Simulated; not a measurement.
# Ru4Sb4, PBE: a self-consistent calculation at fixed positions

Program: an electronic-structure code (development build), plane waves with its own PAW datasets. The cell is strained, with displaced atoms. It was generated, and needn't be a real material.

## Input

Lengths are in Å, energies in eV and positions fractional. Keys for the starting density, mixing and convergence are left out.

```yaml
crystal:
  lattice:
    - [6.132091, 0.005414, -0.00568]
    - [0.003363, 3.816718, -0.004286]
    - [-0.00627, -0.007618, 6.784134]
  atoms:
    - { symbol: Ru, position: [0.011683, 0.261479, 0.223599] }
    - { symbol: Ru, position: [0.49214, 0.78078, 0.714773] }
    - { symbol: Ru, position: [0.455341, 0.203077, 0.278692] }
    - { symbol: Ru, position: [0.995521, 0.802305, 0.773562] }
    - { symbol: Sb, position: [0.229271, 0.179889, 0.580553] }
    - { symbol: Sb, position: [0.245493, 0.748417, 0.062197] }
    - { symbol: Sb, position: [0.718623, 0.24621, 0.899761] }
    - { symbol: Sb, position: [0.86545, 0.766376, 0.420573] }
kpoints:
  mp_grid: { grid: [3, 5, 3], shift: [0.5, 0.5, 0.5] }
magnetization:
  spin_polarized: false
scf:
  occupations: { method: fermi_dirac }
  lower_state_search: "off"
hamiltonian:
  pseudopotentials: { kind: paw }
  xc: pbe
basis:
  ecutwfc: 420
```

## Result

- Free energy: -49450.4318 eV per cell, -6181.3040 eV per atom (its zero depends on the PAW datasets)
- Energy extrapolated to zero smearing: -49450.3311 eV per cell
- Valence electrons: 124
- k-points at the start of the run: 23
- Spin: not polarised

Electrons near each atom are the smooth valence density's integral over a sphere (radii in Å: Ru 1.40, Sb 1.40). The spheres may overlap, only waves up to 11 Å⁻¹ are summed, and the values aren't ionic charges.

| Atom | Electrons |
|---|---|
| Ru 1 | 15.46 |
| Ru 2 | 15.25 |
| Ru 3 | 15.07 |
| Ru 4 | 15.52 |
| Sb 5 | 13.54 |
| Sb 6 | 13.37 |
| Sb 7 | 13.23 |
| Sb 8 | 13.35 |

Long-wave Fourier components of the smooth valence density, as its integral over the cell times exp(-iG·r), in electrons:

| h k l | d, Å | Re | Im |
|---|---|---|---|
| 0 0 1 | 6.784 | -1.50 | 2.75 |
| 1 0 0 | 6.132 | 8.57 | -8.62 |
| 1 0 -1 | 4.553 | 4.89 | 6.29 |
| 1 0 1 | 4.545 | -6.16 | -3.14 |
| 0 1 0 | 3.817 | 14.3 | 0.66 |
| 0 0 2 | 3.392 | -19.9 | 1.18 |
| 0 1 -1 | 3.330 | 17.3 | -5.21 |
| 0 1 1 | 3.323 | -27.2 | 4.50 |
| 1 1 0 | 3.243 | -1.31 | 2.27 |
| 1 -1 0 | 3.238 | -1.06 | -9.77 |
| 2 0 0 | 3.066 | 10.8 | 8.14 |
| 1 0 -2 | 2.970 | 29.1 | -3.94 |
| 1 0 2 | 2.966 | -24.3 | 1.41 |
| 1 1 -1 | 2.929 | 24.7 | -8.16 |

This state isn't known to be the ground state.
